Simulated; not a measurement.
# Ag2F6Rb2, a composed functional: a self-consistent calculation at fixed positions

Program: an electronic-structure code (development build), plane waves with its own PAW datasets. The cell is strained, with displaced atoms. It was generated, and needn't be a real material.

## Input

Lengths are in Å, energies in eV and positions fractional. Keys for the starting density, mixing and convergence are left out.

```yaml
crystal:
  lattice:
    - [-3.115277, 3.086634, 4.312966]
    - [3.06591, -2.850647, 4.098781]
    - [3.176938, 2.912308, -4.135836]
  atoms:
    - { symbol: Ag, position: [0.510656, 0.980687, 0.498212] }
    - { symbol: Ag, position: [0.017073, 0.502531, 0.516935] }
    - { symbol: F, position: [0.757656, 0.253777, 0.514307] }
    - { symbol: F, position: [0.248447, 0.736662, 0.496263] }
    - { symbol: Rb, position: [0.245301, 0.246317, 0.992902] }
    - { symbol: Rb, position: [0.772751, 0.731337, 0.995255] }
    - { symbol: F, position: [0.730481, 0.232684, 0.951024] }
    - { symbol: F, position: [0.233024, 0.275933, 0.509264] }
    - { symbol: F, position: [0.27771, 0.778523, 0.064398] }
    - { symbol: F, position: [0.793307, 0.762602, 0.537238] }
kpoints:
  mp_grid: { grid: [4, 4, 4], shift: [0.0, 0.0, 0.5] }
magnetization:
  spin_polarized: false
scf:
  occupations: { method: fermi_dirac }
  lower_state_search: "off"
hamiltonian:
  pseudopotentials: { kind: paw }
  xc:
    exchange: { pbe: { weight: 1.0, kappa: 0.791, mu: 0.2316 } }
    correlation: { pbe: { weight: 1.0, beta: 0.0745 } }
basis:
  ecutwfc: 420
```

## Result

- Free energy: -26591.8747 eV per cell, -2659.1875 eV per atom (its zero depends on the PAW datasets)
- Energy extrapolated to zero smearing: -26591.8462 eV per cell
- Valence electrons: 98
- k-points at the start of the run: 32
- Spin: not polarised

Electrons near each atom are the smooth valence density's integral over a sphere (radii in Å: Ag 1.40, F 0.96, Rb 1.40). The spheres may overlap, only waves up to 11 Å⁻¹ are summed, and the values aren't ionic charges.

| Atom | Electrons |
|---|---|
| Ag 1 | 18.41 |
| Ag 2 | 18.33 |
| F 3 | 6.69 |
| F 4 | 6.70 |
| Rb 5 | 7.47 |
| Rb 6 | 7.47 |
| F 7 | 6.70 |
| F 8 | 6.73 |
| F 9 | 6.74 |
| F 10 | 6.70 |

Long-wave Fourier components of the smooth valence density, as the integral over the cell of the density times exp(-iG·r), in electrons:

| h k l | d, Å | Re | Im |
|---|---|---|---|
| 1 0 -1 | 5.041 | 2.70 | -1.34 |
| 1 0 0 | 5.016 | 1.97 | -0.84 |
| 0 1 0 | 4.980 | -0.10 | 2.08 |
| 0 1 -1 | 4.750 | -1.73 | -0.33 |
| 0 0 1 | 4.367 | -31.7 | 3.59 |
| 1 -1 0 | 4.278 | -31.3 | 3.68 |
| 1 1 -1 | 4.200 | 30.9 | -0.75 |
| 1 -1 -1 | 3.121 | 23.8 | -6.60 |
| 1 1 0 | 3.079 | -23.1 | 2.46 |
| 2 0 -1 | 3.075 | -23.1 | 4.24 |
| 1 -1 1 | 2.995 | 23.1 | -4.77 |
| 1 1 -2 | 2.978 | -23.1 | -0.79 |
| 0 2 -1 | 2.925 | -21.7 | -4.35 |
| 0 1 1 | 2.661 | 5.21 | -3.25 |

This state isn't known to be the ground state.
